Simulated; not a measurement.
# GaP, a composed functional: a self-consistent calculation at fixed positions

Program: an electronic-structure code (development build), plane waves with its own PAW datasets. The cell is a known structure type with other elements put in, at an estimated volume. It was generated, and needn't be a real material.

## Input

Lengths are in Å, energies in eV and positions fractional. Keys for the starting density, mixing and convergence are left out.

```yaml
crystal:
  lattice:
    - [0.0, 2.781117, 2.781117]
    - [2.781117, 0.0, 2.781117]
    - [2.781117, 2.781117, 0.0]
  atoms:
    - { symbol: Ga, position: [0.0, 0.0, 0.0] }
    - { symbol: P, position: [0.25, 0.25, 0.25] }
kpoints:
  mp_grid: { grid: [3, 3, 3], shift: [0, 0, 0] }
magnetization:
  spin_polarized: false
scf:
  occupations: { method: fermi_dirac }
hamiltonian:
  pseudopotentials: { kind: paw }
  xc: { preset: r2scan0, exx: 0.212 }
basis:
  ecutwfc: 500
```

## Result

The hybrid ran on the mesh above. Its free energy and density were then corrected to a 6×6×6 mesh, by adding the change that an r2SCAN run showed between the two meshes.

- Free energy: -4549.3341 eV per cell, -2274.6671 eV per atom (its zero depends on the PAW datasets)
- Valence electrons: 18
- k-points at the start of the run: 4
- Spin: not polarised

Electrons near each atom are the smooth valence density's integral over a sphere (radii in Å: Ga 1.40, P 1.39). The spheres may overlap, only waves up to 11 Å⁻¹ are summed, and the values aren't ionic charges.

| Atom | Electrons |
|---|---|
| Ga 1 | 12.10 |
| P 2 | 4.59 |

Long-wave Fourier components of the smooth valence density, as its integral over the cell times exp(-iG·r), in electrons:

| h k l | d, Å | Re | Im |
|---|---|---|---|
| 0 0 1 | 3.211 | 9.39 | -2.09 |
| 0 1 0 | 3.211 | 9.39 | -2.09 |
| 1 0 0 | 3.211 | 9.39 | -2.09 |
| 1 1 1 | 3.211 | 9.39 | 2.09 |
| 0 1 1 | 2.781 | 7.21 | 0.00 |
| 1 0 1 | 2.781 | 7.21 | 0.00 |
| 1 1 0 | 2.781 | 7.21 | 0.00 |
| 0 1 -1 | 1.966 | 7.10 | 0.00 |
| 1 0 -1 | 1.966 | 7.10 | 0.00 |
| 1 1 2 | 1.966 | 7.10 | 0.00 |
| 1 2 1 | 1.966 | 7.10 | 0.00 |
| 1 -1 0 | 1.966 | 7.10 | 0.00 |
| 2 1 1 | 1.966 | 7.10 | 0.00 |
| 0 1 2 | 1.677 | 5.95 | -0.14 |

This state isn't known to be the ground state.
